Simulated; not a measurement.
# Nd2Cl2F2, PBE: a self-consistent calculation at fixed positions

Program: an electronic-structure code (development build), plane waves with its own PAW datasets. The cell is a known structure type with other elements put in, then strained and with its atoms displaced. It was generated, and needn't be a real material.

## Input

Lengths are in Å, energies in eV and positions fractional. Keys for the starting density, mixing and convergence are left out.

```yaml
crystal:
  lattice:
    - [4.038897, -0.074296, -0.030532]
    - [-0.074296, 3.911098, 0.074137]
    - [-0.053458, 0.129807, 6.858367]
  atoms:
    - { symbol: Nd, position: [0.221681, 0.267927, 0.194538] }
    - { symbol: Nd, position: [0.710075, 0.751094, 0.810969] }
    - { symbol: Cl, position: [0.266115, 0.258481, 0.666985] }
    - { symbol: Cl, position: [0.806003, 0.723742, 0.38007] }
    - { symbol: F, position: [0.721616, 0.27711, 0.976136] }
    - { symbol: F, position: [0.263845, 0.772435, 0.018034] }
kpoints:
  mp_grid: { grid: [5, 5, 3], shift: [0.0, 0.5, 0.0] }
magnetization:
  spin_polarized: false
scf:
  occupations: { method: fermi_dirac }
  lower_state_search: "off"
hamiltonian:
  pseudopotentials: { kind: paw }
  xc: pbe
basis:
  ecutwfc: 420
```

## Result

- Free energy: -18444.5943 eV per cell, -3074.0991 eV per atom (its zero depends on the PAW datasets)
- Energy extrapolated to zero smearing: -18443.9730 eV per cell
- Valence electrons: 56
- k-points at the start of the run: 38
- Spin: not polarised

Electrons near each atom are the smooth valence density's integral over a sphere (radii in Å: Nd 1.40, Cl 1.28, F 0.96). The spheres may overlap, only waves up to 11 Å⁻¹ are summed, and the values aren't ionic charges.

| Atom | Electrons |
|---|---|
| Nd 1 | 11.68 |
| Nd 2 | 11.76 |
| Cl 3 | 6.30 |
| Cl 4 | 6.28 |
| F 5 | 6.79 |
| F 6 | 6.78 |

Long-wave Fourier components of the smooth valence density, as its integral over the cell times exp(-iG·r), in electrons:

| h k l | d, Å | Re | Im |
|---|---|---|---|
| 0 0 1 | 6.854 | 14.0 | 1.24 |
| 1 0 0 | 4.036 | -1.06 | -0.47 |
| 0 1 0 | 3.907 | -2.12 | 0.03 |
| 1 0 -1 | 3.500 | 6.86 | 3.96 |
| 1 0 1 | 3.457 | -12.1 | -5.30 |
| 0 1 1 | 3.450 | -6.33 | 0.32 |
| 0 0 2 | 3.427 | -2.28 | 1.36 |
| 0 1 -1 | 3.341 | 6.45 | -1.48 |
| 1 -1 0 | 2.861 | 7.90 | -0.47 |
| 1 1 0 | 2.757 | -7.54 | -1.91 |
| 1 -1 -1 | 2.676 | -8.73 | -0.41 |
| 1 0 -2 | 2.631 | 14.2 | 2.30 |
| 0 1 2 | 2.626 | -9.78 | 1.66 |
| 1 -1 1 | 2.605 | -9.38 | 0.77 |

This state isn't known to be the ground state.
